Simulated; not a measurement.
# S2Au2, a composed functional: a self-consistent calculation at fixed positions

Program: an electronic-structure code (development build), plane waves with its own PAW datasets. The cell is a known structure type with other elements put in, at an estimated volume, with no exact symmetry. It was generated, and needn't be a real material.

## Input

Lengths are in Å, energies in eV and positions fractional. Keys for the starting density, mixing and convergence are left out.

```yaml
crystal:
  lattice:
    - [0.00056555, 3.61365239, 0.00268462]
    - [4.08395924, -1.80618201, 0.00433592]
    - [1.68240712, -0.00414438, -5.85714349]
  atoms:
    - { symbol: S, position: [0.215451, 0.365643, 0.23255] }
    - { symbol: S, position: [0.801815, 0.684667, 0.740869] }
    - { symbol: Au, position: [0.472853, 0.99636, 0.485127] }
    - { symbol: Au, position: [0.955499, 0.985926, 0.025556] }
kpoints:
  mp_grid: { grid: [6, 5, 3], shift: [0.0, 0.0, 0.0] }
magnetization:
  spin_polarized: false
scf:
  occupations: { method: fermi_dirac }
  lower_state_search: "off"
hamiltonian:
  pseudopotentials: { kind: paw }
  xc: { exchange: { pbe: 0.11, rpbe: 0.89 }, correlation: pbe }
basis:
  ecutwfc: 420
```

## Result

- Free energy: -28133.8679 eV per cell, -7033.4670 eV per atom (its zero depends on the PAW datasets)
- Energy extrapolated to zero smearing: -28133.8578 eV per cell
- Valence electrons: 50
- k-points at the start of the run: 46
- Spin: not polarised

Electrons near each atom are the smooth valence density's integral over a sphere (radii in Å: S 1.32, Au 1.40). The spheres may overlap, only waves up to 11 Å⁻¹ are summed, and the values aren't ionic charges.

| Atom | Electrons |
|---|---|
| S 1 | 5.34 |
| S 2 | 5.27 |
| Au 3 | 17.78 |
| Au 4 | 17.89 |

Long-wave Fourier components of the smooth valence density, as its integral over the cell times exp(-iG·r), in electrons:

| h k l | d, Å | Re | Im |
|---|---|---|---|
| 0 0 1 | 5.859 | 0.14 | -4.14 |
| 0 1 0 | 3.927 | 24.3 | 2.14 |
| 0 1 1 | 3.777 | -5.79 | -2.16 |
| 1 0 0 | 3.284 | 1.30 | 1.25 |
| 1 -1 0 | 3.282 | 3.81 | 0.93 |
| 1 -1 -1 | 3.017 | 19.0 | 4.60 |
| 1 0 1 | 3.014 | 18.0 | 4.30 |
| 0 0 2 | 2.930 | 17.2 | -2.32 |
| 0 1 -1 | 2.913 | 3.60 | 2.63 |
| 0 1 2 | 2.736 | 23.0 | -0.26 |
| 1 0 -1 | 2.735 | 24.5 | 4.84 |
| 1 -1 1 | 2.731 | 24.3 | 3.48 |
| 1 -1 -2 | 2.324 | -3.10 | 4.85 |
| 1 0 2 | 2.321 | -0.31 | -3.58 |

This state isn't known to be the ground state.
